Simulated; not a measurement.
# S4Au2I2, r2SCAN: a self-consistent calculation at fixed positions

Program: an electronic-structure code (development build), plane waves with its own PAW datasets. The cell is a known structure type with other elements put in, then strained and with its atoms displaced. It was generated, and needn't be a real material.

## Input

Lengths are in Å, energies in eV and positions fractional. Keys for the starting density, mixing and convergence are left out.

```yaml
crystal:
  lattice:
    - [1.730527, 3.130009, 0.013007]
    - [-1.787204, 3.162732, 0.049597]
    - [-0.170854, 0.168776, 16.719987]
  atoms:
    - { symbol: S, position: [0.025156, 0.963726, 0.151924] }
    - { symbol: S, position: [0.045046, 0.004719, 0.657953] }
    - { symbol: S, position: [0.971854, 0.990518, 0.345735] }
    - { symbol: S, position: [0.01232, 0.986805, 0.84171] }
    - { symbol: Au, position: [0.015541, 0.958072, 0.500116] }
    - { symbol: Au, position: [0.984828, 0.017854, 0.007319] }
    - { symbol: I, position: [0.34557, 0.287687, 0.247578] }
    - { symbol: I, position: [0.649649, 0.629842, 0.748579] }
kpoints:
  mp_grid: { grid: [6, 6, 1], shift: [0.5, 0.5, 0.5] }
magnetization:
  spin_polarized: false
scf:
  occupations: { method: fermi_dirac }
  lower_state_search: "off"
hamiltonian:
  pseudopotentials: { kind: paw }
  xc: r2scan
basis:
  ecutwfc: 500
```

## Result

- Free energy: -44996.8906 eV per cell, -5624.6113 eV per atom (its zero depends on the PAW datasets)
- Energy extrapolated to zero smearing: -44996.8344 eV per cell
- Valence electrons: 96
- k-points at the start of the run: 18
- Spin: not polarised

Electrons near each atom are the smooth valence density's integral over a sphere (radii in Å: S 1.32, Au 1.40, I 1.40). The spheres may overlap, only waves up to 11 Å⁻¹ are summed, and the values aren't ionic charges.

| Atom | Electrons |
|---|---|
| S 1 | 5.37 |
| S 2 | 5.42 |
| S 3 | 5.29 |
| S 4 | 5.35 |
| Au 5 | 17.60 |
| Au 6 | 17.64 |
| I 7 | 15.11 |
| I 8 | 15.22 |

Long-wave Fourier components of the smooth valence density, as its integral over the cell times exp(-iG·r), in electrons:

| h k l | d, Å | Re | Im |
|---|---|---|---|
| 0 0 1 | 16.715 | 0.14 | -0.64 |
| 0 0 2 | 8.357 | -3.75 | -2.46 |
| 0 0 3 | 5.572 | -0.37 | -3.10 |
| 0 0 4 | 4.179 | 42.9 | -1.74 |
| 0 0 5 | 3.343 | -0.22 | -2.77 |
| 1 1 0 | 3.146 | 26.2 | -0.64 |
| 1 1 1 | 3.102 | 19.2 | 2.72 |
| 0 1 0 | 3.094 | 24.8 | 0.23 |
| 1 1 -1 | 3.080 | -18.6 | -6.23 |
| 0 1 1 | 3.057 | -16.4 | -9.12 |
| 1 0 0 | 3.046 | 22.3 | -1.10 |
| 0 1 -1 | 3.027 | 16.9 | 0.70 |
| 1 0 -1 | 3.001 | 15.4 | 2.53 |
| 1 0 1 | 2.993 | -15.3 | 1.16 |

This state isn't known to be the ground state.
